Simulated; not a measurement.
# Co3N, r2SCAN: a self-consistent calculation at fixed positions

Program: an electronic-structure code (development build), plane waves with its own PAW datasets. The cell is a known structure type with other elements put in, at an estimated volume. It was generated, and needn't be a real material.

## Input

Lengths are in Å, energies in eV and positions fractional. Keys for the starting density, mixing and convergence are left out.

```yaml
crystal:
  lattice:
    - [3.688471, 0.0, 0.0]
    - [0.0, 3.688471, 0.0]
    - [0.0, 0.0, 3.688471]
  atoms:
    - { symbol: Co, position: [0.5, 0.0, 0.0] }
    - { symbol: Co, position: [0.0, 0.5, 0.0] }
    - { symbol: Co, position: [0.0, 0.0, 0.5] }
    - { symbol: "N", position: [0.0, 0.0, 0.0] }
kpoints:
  mp_grid: { grid: [5, 5, 5], shift: [0.5, 0.5, 0.5] }
magnetization:
  spin_polarized: false
scf:
  occupations: { method: fermi_dirac }
  lower_state_search: "off"
hamiltonian:
  pseudopotentials: { kind: paw }
  xc: r2scan
basis:
  ecutwfc: 500
```

## Result

- Free energy: -15776.9504 eV per cell, -3944.2376 eV per atom (its zero depends on the PAW datasets)
- Energy extrapolated to zero smearing: -15776.8463 eV per cell
- Valence electrons: 56
- k-points at the start of the run: 10
- Spin: not polarised

Electrons near each atom are the smooth valence density's integral over a sphere (radii in Å: Co 1.39, N 1.02). The spheres may overlap, only waves up to 11 Å⁻¹ are summed, and the values aren't ionic charges.

| Atom | Electrons |
|---|---|
| Co 1 | 17.26 |
| Co 2 | 17.26 |
| Co 3 | 17.26 |
| N 4 | 5.36 |

Long-wave Fourier components of the smooth valence density, as its integral over the cell times exp(-iG·r), in electrons:

| h k l | d, Å | Re | Im |
|---|---|---|---|
| 0 0 1 | 3.688 | 17.4 | 0.00 |
| 0 1 0 | 3.688 | 17.4 | 0.00 |
| 1 0 0 | 3.688 | 17.4 | 0.00 |
| 0 1 1 | 2.608 | -8.70 | 0.00 |
| 0 1 -1 | 2.608 | -8.70 | 0.00 |
| 1 0 1 | 2.608 | -8.70 | 0.00 |
| 1 0 -1 | 2.608 | -8.70 | 0.00 |
| 1 1 0 | 2.608 | -8.70 | 0.00 |
| 1 -1 0 | 2.608 | -8.70 | 0.00 |
| 1 1 1 | 2.130 | -28.0 | 0.00 |
| 1 1 -1 | 2.130 | -28.0 | 0.00 |
| 1 -1 1 | 2.130 | -28.0 | 0.00 |
| 1 -1 -1 | 2.130 | -28.0 | 0.00 |
| 0 0 2 | 1.844 | 28.5 | 0.00 |

This state isn't known to be the ground state.
